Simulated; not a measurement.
# La, r2SCAN: a self-consistent calculation at fixed positions

Program: an electronic-structure code (development build), plane waves with its own PAW datasets. The cell is a known structure type with other elements put in, then strained and with its atoms displaced. It was generated, and needn't be a real material.

## Input

Lengths are in Å, energies in eV and positions fractional. Keys for the starting density, mixing and convergence are left out.

```yaml
crystal:
  lattice:
    - [-2.143414, 2.192299, 2.140573]
    - [2.192798, -2.051729, 2.049387]
    - [2.073273, 1.981588, -2.000004]
  atoms:
    - { symbol: La, position: [0.928899, 0.029416, 0.954101] }
kpoints:
  mp_grid: { grid: [6, 6, 6], shift: [0.5, 0.0, 0.0] }
magnetization:
  spin_polarized: false
scf:
  occupations: { method: fermi_dirac }
  lower_state_search: "off"
hamiltonian:
  pseudopotentials: { kind: paw }
  xc: r2scan
basis:
  ecutwfc: 500
```

## Result

- Free energy: -6264.5866 eV per cell, -6264.5866 eV per atom (its zero depends on the PAW datasets)
- Energy extrapolated to zero smearing: -6264.5479 eV per cell
- Valence electrons: 11
- k-points at the start of the run: 108
- Spin: not polarised

Electrons near each atom are the smooth valence density's integral over a sphere (radii in Å: La 1.40). The spheres may overlap, only waves up to 11 Å⁻¹ are summed, and the values aren't ionic charges.

| Atom | Electrons |
|---|---|
| La 1 | 8.25 |

Long-wave Fourier components of the smooth valence density, as its integral over the cell times exp(-iG·r), in electrons:

| h k l | d, Å | Re | Im |
|---|---|---|---|
| 1 0 0 | 3.056 | 3.63 | 1.74 |
| 1 -1 0 | 3.032 | 3.21 | 2.35 |
| 0 1 0 | 3.023 | 3.89 | -0.73 |
| 1 0 -1 | 2.949 | 3.74 | 0.60 |
| 0 0 1 | 2.929 | 3.60 | 1.07 |
| 0 1 -1 | 2.856 | 3.19 | -1.63 |
| 1 -1 -1 | 2.132 | 1.75 | 0.62 |
| 1 1 -1 | 2.091 | 1.75 | -0.05 |
| 1 -1 1 | 2.083 | 1.05 | 1.37 |
| 2 -1 0 | 1.762 | 0.34 | 0.64 |
| 1 1 0 | 1.757 | 0.68 | 0.18 |
| 2 -1 -1 | 1.754 | 0.50 | 0.51 |
| 2 0 -1 | 1.747 | 0.57 | 0.39 |
| 0 1 1 | 1.743 | 0.67 | 0.07 |

This state isn't known to be the ground state.
